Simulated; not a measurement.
# O6SbIn2, a composed functional: a self-consistent calculation at fixed positions

Program: an electronic-structure code (development build), plane waves with its own PAW datasets. The cell is a known structure type with other elements put in, at an estimated volume. It was generated, and needn't be a real material.

## Input

Lengths are in Å, energies in eV and positions fractional. Keys for the starting density, mixing and convergence are left out.

```yaml
crystal:
  lattice:
    - [0.0, 3.983364, 0.0]
    - [6.711244, -1.991682, 0.0]
    - [1.252003, 0.0, -4.960609]
  atoms:
    - { symbol: O, position: [0.4171, 0.8342, 0.8339] }
    - { symbol: O, position: [0.5829, 0.1658, 0.1661] }
    - { symbol: O, position: [0.6963, 0.3926, 0.5987] }
    - { symbol: O, position: [0.3037, 0.6074, 0.4013] }
    - { symbol: Sb, position: [0.5, 0.0, 0.5] }
    - { symbol: O, position: [0.9309, 0.8618, 0.3798] }
    - { symbol: O, position: [0.0691, 0.1382, 0.6202] }
    - { symbol: In, position: [0.80844, 0.61688, 0.24275] }
    - { symbol: In, position: [0.19156, 0.38312, 0.75725] }
kpoints:
  mp_grid: { grid: [3, 2, 2], shift: [0, 0, 0] }
magnetization:
  spin_polarized: false
scf:
  occupations: { method: fermi_dirac }
hamiltonian:
  pseudopotentials: { kind: paw }
  xc: { exchange: pbe, correlation: pbe, exx: { coeff: 0.366 } }
basis:
  ecutwfc: 420
```

## Result

The hybrid ran on the mesh above. Its free energy and density were then corrected to a 5×3×4 mesh, by adding the change that a PBE run showed between the two meshes.

- Free energy: -21085.7970 eV per cell, -2342.8663 eV per atom (its zero depends on the PAW datasets)
- Valence electrons: 77
- k-points at the start of the run: 8
- Spin: not polarised

Electrons near each atom are the smooth valence density's integral over a sphere (radii in Å: O 0.95, Sb 1.40, In 1.40). The spheres may overlap, only waves up to 11 Å⁻¹ are summed, and the values aren't ionic charges.

| Atom | Electrons |
|---|---|
| O 1 | 5.70 |
| O 2 | 5.70 |
| O 3 | 5.69 |
| O 4 | 5.69 |
| Sb 5 | 13.59 |
| O 6 | 5.65 |
| O 7 | 5.65 |
| In 8 | 11.61 |
| In 9 | 11.61 |

Long-wave Fourier components of the smooth valence density, as its integral over the cell times exp(-iG·r), in electrons:

| h k l | d, Å | Re | Im |
|---|---|---|---|
| 0 1 0 | 6.507 | 0.78 | 0.00 |
| 0 0 1 | 4.961 | -22.2 | 0.00 |
| 0 1 1 | 4.513 | 7.42 | 0.00 |
| 1 0 0 | 3.809 | -6.80 | 0.00 |
| 1 -1 0 | 3.809 | -6.80 | 0.00 |
| 0 1 -1 | 3.549 | -18.3 | 0.00 |
| 0 2 0 | 3.254 | 6.54 | 0.00 |
| 1 0 1 | 3.131 | 17.4 | 0.00 |
| 1 -1 -1 | 3.131 | 17.4 | 0.00 |
| 0 2 1 | 3.089 | -32.8 | 0.00 |
| 1 1 0 | 2.934 | -11.7 | 0.00 |
| 1 -2 0 | 2.934 | -11.7 | 0.00 |
| 1 0 -1 | 2.922 | -13.8 | 0.00 |
| 1 -1 1 | 2.922 | -13.8 | 0.00 |

This state isn't known to be the ground state.
